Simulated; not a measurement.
# LuSi2Ru2, PBE: a self-consistent calculation at fixed positions

Program: an electronic-structure code (development build), plane waves with its own PAW datasets. The cell is disordered. It was generated, and needn't be a real material.

## Input

Lengths are in Å, energies in eV and positions fractional. Keys for the starting density, mixing and convergence are left out.

```yaml
crystal:
  lattice:
    - [4.352024, -0.03175, -0.601921]
    - [-0.555888, 4.560414, -0.290797]
    - [0.057597, 0.377379, 4.568332]
  atoms:
    - { symbol: Lu, position: [0.704384, 0.516654, 0.705285] }
    - { symbol: Si, position: [0.744918, 0.999959, 0.030725] }
    - { symbol: Si, position: [0.073705, 0.61424, 0.272604] }
    - { symbol: Ru, position: [0.029146, 0.059101, 0.529834] }
    - { symbol: Ru, position: [0.280127, 0.21744, 0.060227] }
kpoints:
  mp_grid: { grid: [4, 4, 4], shift: [0.0, 0.5, 0.0] }
magnetization:
  spin_polarized: false
scf:
  occupations: { method: fermi_dirac }
  lower_state_search: "off"
hamiltonian:
  pseudopotentials: { kind: paw }
  xc: pbe
basis:
  ecutwfc: 420
```

## Result

- Free energy: -27761.2223 eV per cell, -5552.2445 eV per atom (its zero depends on the PAW datasets)
- Energy extrapolated to zero smearing: -27761.1435 eV per cell
- Valence electrons: 65
- k-points at the start of the run: 32
- Spin: not polarised

Electrons near each atom are the smooth valence density's integral over a sphere (radii in Å: Lu 1.40, Si 1.40, Ru 1.40). The spheres may overlap, only waves up to 11 Å⁻¹ are summed, and the values aren't ionic charges.

| Atom | Electrons |
|---|---|
| Lu 1 | 23.05 |
| Si 2 | 3.70 |
| Si 3 | 3.50 |
| Ru 4 | 15.26 |
| Ru 5 | 15.34 |

Long-wave Fourier components of the smooth valence density, as its integral over the cell times exp(-iG·r), in electrons:

| h k l | d, Å | Re | Im |
|---|---|---|---|
| 0 1 0 | 4.571 | -5.60 | -13.4 |
| 0 0 1 | 4.548 | -4.45 | 14.9 |
| 1 0 0 | 4.329 | 6.02 | 6.34 |
| 1 0 -1 | 3.349 | 9.71 | -7.67 |
| 1 -1 0 | 3.345 | 25.6 | -17.9 |
| 0 1 1 | 3.228 | -5.24 | -21.7 |
| 0 1 -1 | 3.220 | 2.78 | 9.03 |
| 1 1 0 | 2.974 | 1.15 | -19.9 |
| 1 0 1 | 2.959 | -28.9 | -13.6 |
| 1 -1 -1 | 2.829 | -15.7 | -5.15 |
| 1 1 -1 | 2.590 | -31.5 | 1.60 |
| 1 -1 1 | 2.578 | 10.0 | 5.13 |
| 1 1 1 | 2.400 | 1.02 | 14.8 |
| 0 2 0 | 2.286 | 13.0 | -10.8 |

This state isn't known to be the ground state.
